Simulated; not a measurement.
# CoCuGa3, RPBE: a self-consistent calculation at fixed positions

Program: an electronic-structure code (development build), plane waves with its own PAW datasets. The cell is a known structure type with other elements put in, at an estimated volume. It was generated, and needn't be a real material.

## Input

Lengths are in Å, energies in eV and positions fractional. Keys for the starting density, mixing and convergence are left out.

```yaml
crystal:
  lattice:
    - [0.0, 3.870502, 0.0]
    - [3.870502, 0.0, 0.0]
    - [1.935251, 1.935251, -4.796724]
  atoms:
    - { symbol: Co, position: [0.1276, 0.1276, 0.7448] }
    - { symbol: Cu, position: [0.5153, 0.5153, 0.9694] }
    - { symbol: Ga, position: [0.87958, 0.37958, 0.24084] }
    - { symbol: Ga, position: [0.37958, 0.87958, 0.24084] }
    - { symbol: Ga, position: [0.7422, 0.7422, 0.5156] }
kpoints:
  mp_grid: { grid: [5, 5, 4], shift: [0.0, 0.0, 0.0] }
magnetization:
  spin_polarized: false
scf:
  occupations: { method: fermi_dirac, width: 0.032 }
  lower_state_search: "off"
hamiltonian:
  pseudopotentials: { kind: paw }
  xc: rpbe
basis:
  ecutwfc: 420
```

## Result

- Free energy: -23123.6219 eV per cell, -4624.7244 eV per atom (its zero depends on the PAW datasets)
- Energy extrapolated to zero smearing: -23123.6151 eV per cell
- Valence electrons: 75
- k-points at the start of the run: 33
- Spin: not polarised

Electrons near each atom are the smooth valence density's integral over a sphere (radii in Å: Co 1.39, Cu 1.40, Ga 1.40). The spheres may overlap, only waves up to 11 Å⁻¹ are summed, and the values aren't ionic charges.

| Atom | Electrons |
|---|---|
| Co 1 | 16.14 |
| Cu 2 | 19.06 |
| Ga 3 | 12.47 |
| Ga 4 | 12.47 |
| Ga 5 | 12.66 |

Long-wave Fourier components of the smooth valence density, as its integral over the cell times exp(-iG·r), in electrons:

| h k l | d, Å | Re | Im |
|---|---|---|---|
| 0 0 1 | 4.797 | 6.44 | -2.73 |
| 0 1 0 | 3.589 | -6.55 | 1.61 |
| 0 1 1 | 3.589 | -6.55 | -1.61 |
| 1 0 0 | 3.589 | -6.55 | 1.61 |
| 1 0 1 | 3.589 | -6.55 | -1.61 |
| 1 1 1 | 2.737 | 17.3 | 0.00 |
| 1 -1 0 | 2.737 | 17.3 | 0.00 |
| 0 1 2 | 2.465 | -19.7 | 11.8 |
| 0 1 -1 | 2.465 | -19.7 | -11.8 |
| 1 0 2 | 2.465 | -19.7 | 11.8 |
| 1 0 -1 | 2.465 | -19.7 | -11.8 |
| 0 0 2 | 2.398 | -7.03 | 0.80 |
| 1 1 0 | 2.377 | 3.50 | -29.8 |
| 1 1 2 | 2.377 | 3.50 | 29.8 |

This state isn't known to be the ground state.
